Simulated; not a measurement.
# Bi2O6Al2, PBE: a self-consistent calculation at fixed positions

Program: an electronic-structure code (development build), plane waves with its own PAW datasets. The cell matches entry 4002369 of the Crystallography Open Database, at 0.997 times its volume per atom.

## Input

Lengths are in Å, energies in eV and positions fractional. Keys for the starting density, mixing and convergence are left out.

```yaml
crystal:
  lattice:
    - [2.684927, 4.650426, 0.0]
    - [-2.684927, 4.650426, 0.0]
    - [0.0, -3.100284, 4.459795]
  atoms:
    - { symbol: Bi, position: [0.0, 0.0, 0.0] }
    - { symbol: Bi, position: [0.5, 0.5, 0.5] }
    - { symbol: O, position: [0.4907, 0.4354, 0.8743] }
    - { symbol: O, position: [0.9482, 0.4907, 0.8743] }
    - { symbol: O, position: [0.4354, 0.9482, 0.8743] }
    - { symbol: O, position: [0.4482, 0.9354, 0.3743] }
    - { symbol: O, position: [0.9354, 0.9907, 0.3743] }
    - { symbol: O, position: [0.9907, 0.4482, 0.3743] }
    - { symbol: Al, position: [0.2222, 0.2222, 0.6666] }
    - { symbol: Al, position: [0.7222, 0.7222, 0.1666] }
kpoints:
  mp_grid: { grid: [4, 4, 4], shift: [0.0, 0.0, 0.0] }
magnetization:
  spin_polarized: false
scf:
  occupations: { method: fermi_dirac }
  lower_state_search: "off"
hamiltonian:
  pseudopotentials: { kind: paw }
  xc: pbe
basis:
  ecutwfc: 420
```

## Result

- Free energy: -29278.2344 eV per cell, -2927.8234 eV per atom (its zero depends on the PAW datasets)
- Energy extrapolated to zero smearing: -29278.2344 eV per cell
- Valence electrons: 72
- k-points at the start of the run: 13
- Spin: not polarised

Electrons near each atom are the smooth valence density's integral over a sphere (radii in Å: Bi 1.40, O 0.95, Al 1.40). The spheres may overlap, only waves up to 11 Å⁻¹ are summed, and the values aren't ionic charges.

| Atom | Electrons |
|---|---|
| Bi 1 | 12.70 |
| Bi 2 | 12.70 |
| O 3 | 5.78 |
| O 4 | 5.78 |
| O 5 | 5.78 |
| O 6 | 5.78 |
| O 7 | 5.78 |
| O 8 | 5.78 |
| Al 9 | 3.79 |
| Al 10 | 3.79 |

Long-wave Fourier components of the smooth valence density, as its integral over the cell times exp(-iG·r), in electrons:

| h k l | d, Å | Re | Im |
|---|---|---|---|
| 0 1 -1 | 3.818 | 9.56 | 6.65 |
| 1 0 -1 | 3.818 | 9.56 | 6.65 |
| 1 1 0 | 3.818 | 9.56 | -6.65 |
| 1 1 -2 | 2.715 | 9.52 | 6.14 |
| 0 1 1 | 2.715 | 9.52 | -6.14 |
| 1 0 1 | 2.715 | 9.52 | -6.14 |
| 1 2 -1 | 2.685 | 5.79 | 0.00 |
| 1 -1 0 | 2.685 | 5.79 | 0.00 |
| 2 1 -1 | 2.685 | 5.79 | 0.00 |
| 1 2 -2 | 2.300 | -3.56 | -3.49 |
| 1 -1 1 | 2.300 | 3.56 | -3.49 |
| 1 -1 -1 | 2.300 | -3.56 | -3.49 |
| 2 1 -2 | 2.300 | 3.56 | 3.49 |
| 1 2 0 | 2.300 | 3.56 | -3.49 |

This state isn't known to be the ground state.
